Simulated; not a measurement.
# PtTl2Br6, revPBE0: a self-consistent calculation at fixed positions

Program: an electronic-structure code (development build), plane waves with its own PAW datasets. The cell is a known structure type with other elements put in, then strained and with its atoms displaced. It was generated, and needn't be a real material.

## Input

Lengths are in Å, energies in eV and positions fractional. Keys for the starting density, mixing and convergence are left out.

```yaml
crystal:
  lattice:
    - [-0.001022, 5.094125, 5.131662]
    - [5.1226, 0.015063, 5.115577]
    - [5.129175, 5.084616, 0.008488]
  atoms:
    - { symbol: Pt, position: [0.017026, 0.030554, 0.981378] }
    - { symbol: Tl, position: [0.238668, 0.286667, 0.251494] }
    - { symbol: Tl, position: [0.760202, 0.742376, 0.731836] }
    - { symbol: Br, position: [0.77705, 0.222731, 0.235781] }
    - { symbol: Br, position: [0.248004, 0.743572, 0.221171] }
    - { symbol: Br, position: [0.243604, 0.777151, 0.768262] }
    - { symbol: Br, position: [0.761408, 0.243792, 0.759151] }
    - { symbol: Br, position: [0.293564, 0.231177, 0.7293] }
    - { symbol: Br, position: [0.776732, 0.792136, 0.197402] }
kpoints:
  mp_grid: { grid: [2, 2, 2], shift: [0, 0, 0] }
magnetization:
  spin_polarized: false
scf:
  occupations: { method: fermi_dirac }
hamiltonian:
  pseudopotentials: { kind: paw }
  xc: revpbe0
basis:
  ecutwfc: 420
```

## Result

The hybrid ran on the mesh above. Its free energy and density were then corrected to a 3×3×3 mesh, by adding the change that a revPBE run showed between the two meshes.

- Free energy: -52169.8028 eV per cell, -5796.6448 eV per atom (its zero depends on the PAW datasets)
- Valence electrons: 86
- k-points at the start of the run: 8
- Spin: not polarised

Electrons near each atom are the smooth valence density's integral over a sphere (radii in Å: Pt 1.40, Tl 1.40, Br 1.40). The spheres may overlap, only waves up to 11 Å⁻¹ are summed, and the values aren't ionic charges.

| Atom | Electrons |
|---|---|
| Pt 1 | 17.29 |
| Tl 2 | 11.10 |
| Tl 3 | 11.09 |
| Br 4 | 6.27 |
| Br 5 | 6.16 |
| Br 6 | 6.19 |
| Br 7 | 6.14 |
| Br 8 | 6.13 |
| Br 9 | 6.12 |

Long-wave Fourier components of the smooth valence density, as its integral over the cell times exp(-iG·r), in electrons:

| h k l | d, Å | Re | Im |
|---|---|---|---|
| 1 0 0 | 5.910 | 17.9 | -1.63 |
| 1 1 1 | 5.908 | 22.2 | -2.90 |
| 0 0 1 | 5.895 | 17.6 | 2.07 |
| 0 1 0 | 5.885 | 16.3 | -2.82 |
| 0 1 1 | 5.126 | 5.31 | 2.40 |
| 1 1 0 | 5.119 | 4.84 | -0.20 |
| 1 0 1 | 5.082 | 4.87 | -2.00 |
| 1 0 -1 | 3.625 | 21.4 | -0.50 |
| 1 2 1 | 3.620 | 20.0 | -4.14 |
| 2 1 1 | 3.615 | 20.8 | -3.28 |
| 1 1 2 | 3.611 | 21.2 | 0.39 |
| 1 -1 0 | 3.607 | 20.5 | 2.50 |
| 0 1 -1 | 3.598 | 20.8 | -3.66 |
| 2 1 0 | 3.090 | 10.6 | -4.08 |

This state isn't known to be the ground state.
